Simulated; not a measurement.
# F6Be3, PBE: a self-consistent calculation at fixed positions

Program: an electronic-structure code (development build), plane waves with its own PAW datasets. The cell is strained, with displaced atoms. It was generated, and needn't be a real material.

## Input

Lengths are in Å, energies in eV and positions fractional. Keys for the starting density, mixing and convergence are left out.

```yaml
crystal:
  lattice:
    - [2.283811, 4.046788, -0.014208]
    - [-2.373347, 4.098482, 0.074179]
    - [-0.096751, 0.037901, 5.12872]
  atoms:
    - { symbol: F, position: [0.402712, 0.848405, 0.264682] }
    - { symbol: F, position: [0.678816, 0.45847, 0.578535] }
    - { symbol: F, position: [0.8473, 0.751576, 0.922706] }
    - { symbol: F, position: [0.245047, 0.171538, 0.800837] }
    - { symbol: F, position: [0.165998, 0.562956, 0.447162] }
    - { symbol: F, position: [0.600053, 0.223521, 0.131611] }
    - { symbol: Be, position: [0.465831, 0.536828, 0.358275] }
    - { symbol: Be, position: [0.005911, 0.435631, 0.681881] }
    - { symbol: Be, position: [0.533721, 0.005292, 0.003991] }
kpoints:
  mp_grid: { grid: [5, 5, 4], shift: [0.5, 0.5, 0.0] }
magnetization:
  spin_polarized: false
scf:
  occupations: { method: fermi_dirac }
  lower_state_search: "off"
hamiltonian:
  pseudopotentials: { kind: paw }
  xc: pbe
basis:
  ecutwfc: 420
```

## Result

- Free energy: -5138.7276 eV per cell, -570.9697 eV per atom (its zero depends on the PAW datasets)
- Energy extrapolated to zero smearing: -5138.7276 eV per cell
- Valence electrons: 48
- k-points at the start of the run: 51
- Spin: not polarised

Electrons near each atom are the smooth valence density's integral over a sphere (radii in Å: F 0.96, Be 1.31). The spheres may overlap, only waves up to 11 Å⁻¹ are summed, and the values aren't ionic charges.

| Atom | Electrons |
|---|---|
| F 1 | 6.84 |
| F 2 | 6.88 |
| F 3 | 6.83 |
| F 4 | 6.92 |
| F 5 | 6.86 |
| F 6 | 6.85 |
| Be 7 | 7.57 |
| Be 8 | 6.01 |
| Be 9 | 6.86 |

Long-wave Fourier components of the smooth valence density, as its integral over the cell times exp(-iG·r), in electrons:

| h k l | d, Å | Re | Im |
|---|---|---|---|
| 0 0 1 | 5.126 | -0.31 | -1.09 |
| 0 1 0 | 4.079 | -4.77 | 0.38 |
| 1 1 0 | 4.072 | -5.15 | 1.26 |
| 1 0 0 | 4.003 | -6.65 | -0.81 |
| 0 1 1 | 3.256 | 16.6 | -3.96 |
| 1 1 1 | 3.210 | -3.84 | -2.76 |
| 1 0 -1 | 3.195 | 1.03 | -3.21 |
| 1 1 -1 | 3.166 | -10.3 | 12.1 |
| 0 1 -1 | 3.131 | 7.66 | 0.76 |
| 1 0 1 | 3.117 | -2.29 | 13.6 |
| 0 0 2 | 2.563 | 0.26 | 2.04 |
| 1 2 0 | 2.367 | -3.79 | -6.97 |
| 1 -1 0 | 2.327 | -2.62 | -7.83 |
| 2 1 0 | 2.323 | -8.20 | 10.9 |

This state isn't known to be the ground state.
